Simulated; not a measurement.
# Ce2Nd2Mg4, r2SCAN: a self-consistent calculation at fixed positions

Program: an electronic-structure code (development build), plane waves with its own PAW datasets. The cell is a known structure type with other elements put in, at an estimated volume. It was generated, and needn't be a real material.

## Input

Lengths are in Å, energies in eV and positions fractional. Keys for the starting density, mixing and convergence are left out.

```yaml
crystal:
  lattice:
    - [4.690338, 0.0, 0.0]
    - [2.345169, -5.508324, 0.0]
    - [0.0, 0.0, -8.402202]
  atoms:
    - { symbol: Ce, position: [0.77164, 0.45672, 0.75] }
    - { symbol: Ce, position: [0.22836, 0.54328, 0.25] }
    - { symbol: Nd, position: [0.05961, 0.88078, 0.75] }
    - { symbol: Nd, position: [0.94039, 0.11922, 0.25] }
    - { symbol: Mg, position: [0.35019, 0.29962, 0.9447] }
    - { symbol: Mg, position: [0.64981, 0.70038, 0.4447] }
    - { symbol: Mg, position: [0.64981, 0.70038, 0.0553] }
    - { symbol: Mg, position: [0.35019, 0.29962, 0.5553] }
kpoints:
  mp_grid: { grid: [4, 3, 2], shift: [0.5, 0.5, 0.5] }
magnetization:
  spin_polarized: false
scf:
  occupations: { method: gaussian, width: 0.0465 }
  lower_state_search: standard
hamiltonian:
  pseudopotentials: { kind: paw }
  xc: r2scan
basis:
  ecutwfc: 500
```

## Result

- Free energy: -35566.9885 eV per cell, -4445.8736 eV per atom (its zero depends on the PAW datasets)
- Energy extrapolated to zero smearing: -35566.9648 eV per cell
- Valence electrons: 92
- k-points at the start of the run: 6
- Spin: not polarised

Electrons near each atom are the smooth valence density's integral over a sphere (radii in Å: Ce 1.40, Nd 1.40, Mg 1.40). The spheres may overlap, only waves up to 11 Å⁻¹ are summed, and the values aren't ionic charges.

| Atom | Electrons |
|---|---|
| Ce 1 | 9.56 |
| Ce 2 | 9.56 |
| Nd 3 | 11.54 |
| Nd 4 | 11.54 |
| Mg 5 | 9.02 |
| Mg 6 | 9.02 |
| Mg 7 | 9.02 |
| Mg 8 | 9.02 |

Long-wave Fourier components of the smooth valence density, as its integral over the cell times exp(-iG·r), in electrons:

| h k l | d, Å | Re | Im |
|---|---|---|---|
| 0 1 0 | 5.508 | -12.0 | 0.00 |
| 0 1 1 | 4.607 | 1.78 | 0.00 |
| 0 1 -1 | 4.607 | -1.78 | 0.00 |
| 1 0 0 | 4.316 | -0.03 | 0.00 |
| 1 1 0 | 4.316 | -0.04 | 0.00 |
| 0 0 2 | 4.201 | -7.47 | 0.00 |
| 1 0 1 | 3.839 | 2.21 | 0.00 |
| 1 0 -1 | 3.839 | -2.21 | 0.00 |
| 1 1 1 | 3.839 | -2.19 | 0.00 |
| 1 1 -1 | 3.839 | 2.19 | 0.00 |
| 0 1 2 | 3.340 | -7.67 | 0.00 |
| 0 1 -2 | 3.340 | -7.67 | 0.00 |
| 1 0 2 | 3.010 | -26.1 | 0.00 |
| 1 0 -2 | 3.010 | -26.1 | 0.00 |

This state isn't known to be the ground state.
